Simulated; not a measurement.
# Nd2Co4B4, PBE: a self-consistent calculation at fixed positions

Program: an electronic-structure code (development build), plane waves with its own PAW datasets. The cell is a known structure type with other elements put in, at an estimated volume. It was generated, and needn't be a real material.

## Input

Lengths are in Å, energies in eV and positions fractional. Keys for the starting density, mixing and convergence are left out.

```yaml
crystal:
  lattice:
    - [3.62465911, 3.62465911, 0.0]
    - [-3.62465911, 3.62465911, 0.0]
    - [1.81232905, 1.81232905, -5.12005889]
  atoms:
    - { symbol: Nd, position: [0.0, 0.0, 0.0], spin: -5.0 }
    - { symbol: Nd, position: [0.5, 0.5, 0.0], spin: -5.0 }
    - { symbol: Co, position: [0.0, 0.75, 0.5], spin: -1.0 }
    - { symbol: Co, position: [0.5, 0.25, 0.5], spin: 1.0 }
    - { symbol: Co, position: [0.0, 0.25, 0.5], spin: 1.0 }
    - { symbol: Co, position: [0.5, 0.75, 0.5], spin: -1.0 }
    - { symbol: B, position: [0.375, 0.0, 0.25] }
    - { symbol: B, position: [0.875, 0.5, 0.25] }
    - { symbol: B, position: [0.125, 0.5, 0.75] }
    - { symbol: B, position: [0.625, 0.0, 0.75] }
kpoints:
  mp_grid: { grid: [4, 4, 4], shift: [0.0, 0.5, 0.5] }
magnetization:
  spin_polarized: true
scf:
  occupations: { method: fermi_dirac }
  lower_state_search: "off"
hamiltonian:
  pseudopotentials: { kind: paw }
  xc: pbe
basis:
  ecutwfc: 420
```

## Result

- Free energy: -35792.4564 eV per cell, -3579.2456 eV per atom (its zero depends on the PAW datasets)
- Valence electrons: 108
- Spin: collinear
- Total spin moment of the cell: about -5.9 μB

Electrons near each atom are the smooth valence density's integral over a sphere (radii in Å: Nd 1.40, Co 1.39, B 1.15). The spheres may overlap, only waves up to 11 Å⁻¹ are summed, and the values aren't ionic charges. The spin moments are the program's own, from other spheres that don't overlap.

| Atom | Electrons | Spin moment, μB |
|---|---|---|
| Nd 1 | 11.69 | -3.05 |
| Nd 2 | 11.69 | -3.05 |
| Co 3 | 16.89 | 0.14 |
| Co 4 | 16.89 | 0.14 |
| Co 5 | 16.89 | 0.14 |
| Co 6 | 16.89 | 0.14 |
| B 7 | 2.62 | 0.00 |
| B 8 | 2.62 | 0.00 |
| B 9 | 2.62 | 0.00 |
| B 10 | 2.62 | 0.00 |

Long-wave Fourier components of the smooth valence density, as its integral over the cell times exp(-iG·r), in electrons:

| h k l | d, Å | Re | Im |
|---|---|---|---|
| 0 0 1 | 5.120 | -40.0 | 0.00 |
| 1 1 0 | 3.417 | 10.6 | 0.00 |
| 1 1 1 | 3.417 | 10.6 | 0.00 |
| 1 -1 0 | 3.417 | 10.6 | 0.00 |
| 1 -1 1 | 3.417 | 10.6 | 0.00 |
| 0 2 0 | 2.563 | -31.5 | 0.00 |
| 2 0 1 | 2.563 | -31.5 | 0.00 |
| 0 0 2 | 2.560 | 52.1 | 0.00 |
| 1 1 2 | 2.485 | 12.5 | 0.00 |
| 1 1 -1 | 2.485 | 12.5 | 0.00 |
| 1 -1 2 | 2.485 | 12.5 | 0.00 |
| 1 -1 -1 | 2.485 | 12.5 | 0.00 |
| 0 2 -1 | 2.292 | 51.1 | 0.00 |
| 0 2 1 | 2.292 | 51.1 | 0.00 |

This state isn't known to be the ground state. An open f shell has many self-consistent states, and a run often ends in a higher one.
